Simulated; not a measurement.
# Sm2Cs2Cd2Se6, r2SCAN: a self-consistent calculation at fixed positions

Program: an electronic-structure code (development build), plane waves with its own PAW datasets. The cell is a slab in vacuum. It was generated, and needn't be a real material.

## Input

Lengths are in Å, energies in eV and positions fractional. Keys for the starting density, mixing and convergence are left out.

```yaml
crystal:
  lattice:
    - [4.201948, 0.0, 0.0]
    - [-0.018741, -10.971701, 0.0]
    - [0.0, 0.0, 17.262387]
  atoms:
    - { symbol: Sm, position: [0.198097, 0.995327, 0.160349] }
    - { symbol: Sm, position: [0.182087, 0.495071, 0.159983] }
    - { symbol: Cs, position: [0.186515, 0.750436, 0.392673] }
    - { symbol: Cs, position: [0.688398, 0.240192, 0.376587] }
    - { symbol: Cd, position: [0.705277, 0.746466, 0.200861] }
    - { symbol: Cd, position: [0.692312, 0.245509, 0.127068] }
    - { symbol: Se, position: [0.70127, 0.945257, 0.275996] }
    - { symbol: Se, position: [0.679691, 0.449101, 0.055496] }
    - { symbol: Se, position: [0.679858, 0.054804, 0.051154] }
    - { symbol: Se, position: [0.687211, 0.543623, 0.273181] }
    - { symbol: Se, position: [0.216563, 0.750568, 0.113339] }
    - { symbol: Se, position: [0.172531, 0.245949, 0.212393] }
kpoints:
  mp_grid: { grid: [4, 2, 1], shift: [0.0, 0.5, 0.0] }
magnetization:
  spin_polarized: false
scf:
  occupations: { method: fermi_dirac }
  lower_state_search: standard
hamiltonian:
  pseudopotentials: { kind: paw }
  xc: r2scan
basis:
  ecutwfc: 500
```

## Result

- Free energy: -77298.8488 eV per cell, -6441.5707 eV per atom (its zero depends on the PAW datasets)
- Energy extrapolated to zero smearing: -77298.6456 eV per cell
- Valence electrons: 186
- k-points at the start of the run: 4
- Spin: not polarised

Electrons near each atom are the smooth valence density's integral over a sphere (radii in Å: Sm 1.40, Cs 1.40, Cd 1.40, Se 1.40). The spheres may overlap, only waves up to 11 Å⁻¹ are summed, and the values aren't ionic charges.

| Atom | Electrons |
|---|---|
| Sm 1 | 13.66 |
| Sm 2 | 13.67 |
| Cs 3 | 6.68 |
| Cs 4 | 6.67 |
| Cd 5 | 18.94 |
| Cd 6 | 18.98 |
| Se 7 | 15.15 |
| Se 8 | 15.10 |
| Se 9 | 15.10 |
| Se 10 | 15.13 |
| Se 11 | 15.17 |
| Se 12 | 15.26 |

Long-wave Fourier components of the smooth valence density, as its integral over the cell times exp(-iG·r), in electrons:

| h k l | d, Å | Re | Im |
|---|---|---|---|
| 0 0 1 | 17.262 | 64.7 | -138 |
| 0 1 0 | 10.972 | 0.62 | -0.67 |
| 0 1 1 | 9.260 | 4.81 | -11.0 |
| 0 1 -1 | 9.260 | -5.18 | -11.0 |
| 0 0 2 | 8.631 | -43.2 | -72.2 |
| 0 1 2 | 6.784 | -7.66 | -12.8 |
| 0 1 -2 | 6.784 | 9.21 | -14.8 |
| 0 0 3 | 5.754 | -33.9 | -14.4 |
| 0 2 0 | 5.486 | -4.29 | -0.48 |
| 0 2 1 | 5.228 | 8.77 | 7.57 |
| 0 2 -1 | 5.228 | 8.09 | -8.92 |
| 0 1 3 | 5.096 | -12.4 | -2.39 |
| 0 1 -3 | 5.096 | 14.9 | -1.53 |
| 0 2 2 | 4.630 | 7.89 | 5.74 |

This state isn't known to be the ground state.
